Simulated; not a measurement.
# Dy4Ge4, PBE: a self-consistent calculation at fixed positions

Program: an electronic-structure code (development build), plane waves with its own PAW datasets. The cell is a known structure type with other elements put in, at an estimated volume. It was generated, and needn't be a real material.

## Input

Lengths are in Å, energies in eV and positions fractional. Keys for the starting density, mixing and convergence are left out.

```yaml
crystal:
  lattice:
    - [6.98118164, -5.49821262, 0.0]
    - [2.32706055, -5.49821262, -4.0355718]
    - [4.65412109, 0.0, -4.0355718]
  atoms:
    - { symbol: Dy, position: [0.056, 0.668, 0.082], spin: 5.0 }
    - { symbol: Dy, position: [0.556, 0.168, 0.582], spin: -5.0 }
    - { symbol: Dy, position: [0.444, 0.832, 0.418], spin: 5.0 }
    - { symbol: Dy, position: [0.944, 0.332, 0.918], spin: -5.0 }
    - { symbol: Ge, position: [0.41, 0.73, 0.02], spin: 0.0 }
    - { symbol: Ge, position: [0.91, 0.23, 0.52], spin: 0.0 }
    - { symbol: Ge, position: [0.09, 0.77, 0.48], spin: 0.0 }
    - { symbol: Ge, position: [0.59, 0.27, 0.98], spin: 0.0 }
kpoints:
  mp_grid: { grid: [3, 4, 4], shift: [0.0, 0.5, 0.0] }
magnetization:
  spin_polarized: true
scf:
  occupations: { method: cold, width: 0.0146 }
hamiltonian:
  pseudopotentials: { kind: paw }
  xc: pbe
basis:
  ecutwfc: 420
```

## Result

- Free energy: -59607.1082 eV per cell, -7450.8885 eV per atom (its zero depends on the PAW datasets)
- Energy extrapolated to zero smearing: -59607.1091 eV per cell
- Valence electrons: 136
- k-points at the start of the run: 24
- Spin: collinear
- Total spin moment of the cell: about 0.0 μB

Electrons near each atom are the smooth valence density's integral over a sphere (radii in Å: Dy 1.40, Ge 1.40). The spheres may overlap, only waves up to 11 Å⁻¹ are summed, and the values aren't ionic charges. The spin moments are the program's own, from other spheres that don't overlap.

| Atom | Electrons | Spin moment, μB |
|---|---|---|
| Dy 1 | 17.77 | 4.59 |
| Dy 2 | 17.77 | -4.59 |
| Dy 3 | 17.77 | 4.59 |
| Dy 4 | 17.77 | -4.59 |
| Ge 5 | 13.04 | 0.00 |
| Ge 6 | 13.04 | 0.00 |
| Ge 7 | 13.04 | 0.00 |
| Ge 8 | 13.04 | 0.00 |

Long-wave Fourier components of the smooth valence density, as its integral over the cell times exp(-iG·r), in electrons:

| h k l | d, Å | Re | Im |
|---|---|---|---|
| 1 1 0 | 5.498 | 20.4 | 0.00 |
| 2 1 1 | 4.286 | -1.46 | 0.00 |
| 1 0 1 | 4.286 | -1.45 | 0.00 |
| 1 2 1 | 3.253 | -21.0 | 0.00 |
| 1 0 -1 | 3.253 | 21.0 | 0.00 |
| 2 0 0 | 2.938 | 54.1 | 0.00 |
| 2 2 2 | 2.938 | -54.1 | 0.00 |
| 1 -1 0 | 2.938 | -54.1 | 0.00 |
| 1 1 2 | 2.938 | 54.1 | 0.00 |
| 3 2 1 | 2.880 | -51.2 | 0.00 |
| 0 1 -1 | 2.880 | -51.2 | 0.00 |
| 2 2 0 | 2.749 | -51.9 | 0.00 |
| 3 3 2 | 2.344 | -52.9 | 0.00 |
| 3 1 0 | 2.344 | 52.9 | 0.00 |

This state isn't known to be the ground state. An open f shell has many self-consistent states, and a run often ends in a higher one.
